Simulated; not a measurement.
# AgBiS2, PBE: a self-consistent calculation at fixed positions

Program: an electronic-structure code (development build), plane waves with its own PAW datasets. The cell is a known structure type with other elements put in, then strained and with its atoms displaced. It was generated, and needn't be a real material.

## Input

Lengths are in Å, energies in eV and positions fractional. Keys for the starting density, mixing and convergence are left out.

```yaml
crystal:
  lattice:
    - [1.180038, -3.700146, -0.039231]
    - [-0.084519, 1.9672, -3.269957]
    - [5.565453, 3.711306, 0.213351]
  atoms:
    - { symbol: Ag, position: [0.913177, 0.956778, 0.976441] }
    - { symbol: Bi, position: [0.431099, 0.499632, 0.491556] }
    - { symbol: S, position: [0.248327, 0.706459, 0.77699] }
    - { symbol: S, position: [0.738823, 0.289203, 0.207293] }
kpoints:
  mp_grid: { grid: [5, 5, 3], shift: [0.0, 0.0, 0.5] }
magnetization:
  spin_polarized: false
scf:
  occupations: { method: gaussian, width: 0.1837 }
  lower_state_search: "off"
hamiltonian:
  pseudopotentials: { kind: paw }
  xc: pbe
basis:
  ecutwfc: 420
```

## Result

- Free energy: -21791.4914 eV per cell, -5447.8729 eV per atom (its zero depends on the PAW datasets)
- Energy extrapolated to zero smearing: -21791.4902 eV per cell
- Valence electrons: 46
- k-points at the start of the run: 38
- Spin: not polarised

Electrons near each atom are the smooth valence density's integral over a sphere (radii in Å: Ag 1.40, Bi 1.40, S 1.32). The spheres may overlap, only waves up to 11 Å⁻¹ are summed, and the values aren't ionic charges.

| Atom | Electrons |
|---|---|
| Ag 1 | 18.15 |
| Bi 2 | 12.68 |
| S 3 | 5.40 |
| S 4 | 5.32 |

Long-wave Fourier components of the smooth valence density, as the integral over the cell of the density times exp(-iG·r), in electrons:

| h k l | d, Å | Re | Im |
|---|---|---|---|
| 0 0 1 | 6.382 | 6.58 | 1.96 |
| 1 0 0 | 3.328 | 3.51 | 3.42 |
| 0 1 0 | 3.303 | 2.79 | 3.58 |
| 1 -1 -1 | 3.252 | 5.77 | -1.41 |
| 1 0 -1 | 3.207 | 14.2 | 8.28 |
| 0 0 2 | 3.191 | 15.6 | 4.20 |
| 1 -1 0 | 3.170 | 14.6 | 6.87 |
| 0 1 1 | 3.096 | 14.4 | 5.37 |
| 0 1 -1 | 2.794 | 23.3 | 0.97 |
| 1 0 1 | 2.747 | 19.7 | 11.3 |
| 1 -1 -2 | 2.686 | 22.3 | 1.62 |
| 1 0 -2 | 2.555 | 3.16 | 0.78 |
| 1 -1 1 | 2.552 | 2.58 | 1.41 |
| 0 1 2 | 2.454 | 2.34 | 5.02 |

This state isn't known to be the ground state.
